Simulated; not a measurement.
# Mn, a composed functional: a self-consistent calculation at fixed positions

Program: an electronic-structure code (development build), plane waves with its own PAW datasets. The system is an isolated atom, molecule or cluster in a periodic box.

## Input

Lengths are in Å, energies in eV and positions fractional. Keys for the starting density, mixing and convergence are left out.

```yaml
crystal:
  lattice:
    - [9.065063, 0.0, 0.0]
    - [0.0, 11.398412, 0.0]
    - [0.0, 0.0, 9.903227]
  atoms:
    - { symbol: Mn, position: [0.103105, 0.553267, 0.98879] }
kpoints:
  mp_grid: { grid: [1, 1, 1], shift: [0.0, 0.0, 0.0] }
magnetization:
  spin_polarized: false
scf:
  occupations: { method: methfessel_paxton, width: 0.0215 }
  lower_state_search: "off"
hamiltonian:
  pseudopotentials: { kind: paw }
  xc: { exchange: { pbe: 0.6, b88: 0.4 }, correlation: lda }
basis:
  ecutwfc: 420
```

## Result

- Free energy: -3921.1407 eV per cell, -3921.1407 eV per atom (its zero depends on the PAW datasets)
- Energy extrapolated to zero smearing: -3921.1391 eV per cell
- Valence electrons: 15
- k-points at the start of the run: 1
- Spin: not polarised

Electrons near each atom are the smooth valence density's integral over a sphere (radii in Å: Mn 1.40). The spheres may overlap, only waves up to 11 Å⁻¹ are summed, and the values aren't ionic charges.

| Atom | Electrons |
|---|---|
| Mn 1 | 13.71 |

Long-wave Fourier components of the smooth valence density, as its integral over the cell times exp(-iG·r), in electrons:

| h k l | d, Å | Re | Im |
|---|---|---|---|
| 0 1 0 | 11.398 | -13.7 | 4.76 |
| 0 0 1 | 9.903 | 14.3 | 1.01 |
| 1 0 0 | 9.065 | 11.3 | -8.57 |
| 0 1 1 | 7.476 | -13.4 | 3.62 |
| 0 1 -1 | 7.476 | -12.8 | 5.47 |
| 1 1 0 | 7.095 | -7.64 | 11.5 |
| 1 -1 0 | 7.095 | -13.1 | 4.24 |
| 1 0 1 | 6.687 | 11.4 | -7.45 |
| 1 0 -1 | 6.687 | 10.3 | -8.98 |
| 1 1 1 | 5.768 | -8.11 | 10.5 |
| 1 1 -1 | 5.768 | -6.56 | 11.5 |
| 1 -1 1 | 5.768 | -12.9 | 3.19 |
| 1 -1 -1 | 5.768 | -12.3 | 4.96 |
| 0 2 0 | 5.699 | 10.4 | -8.21 |

This state isn't known to be the ground state.
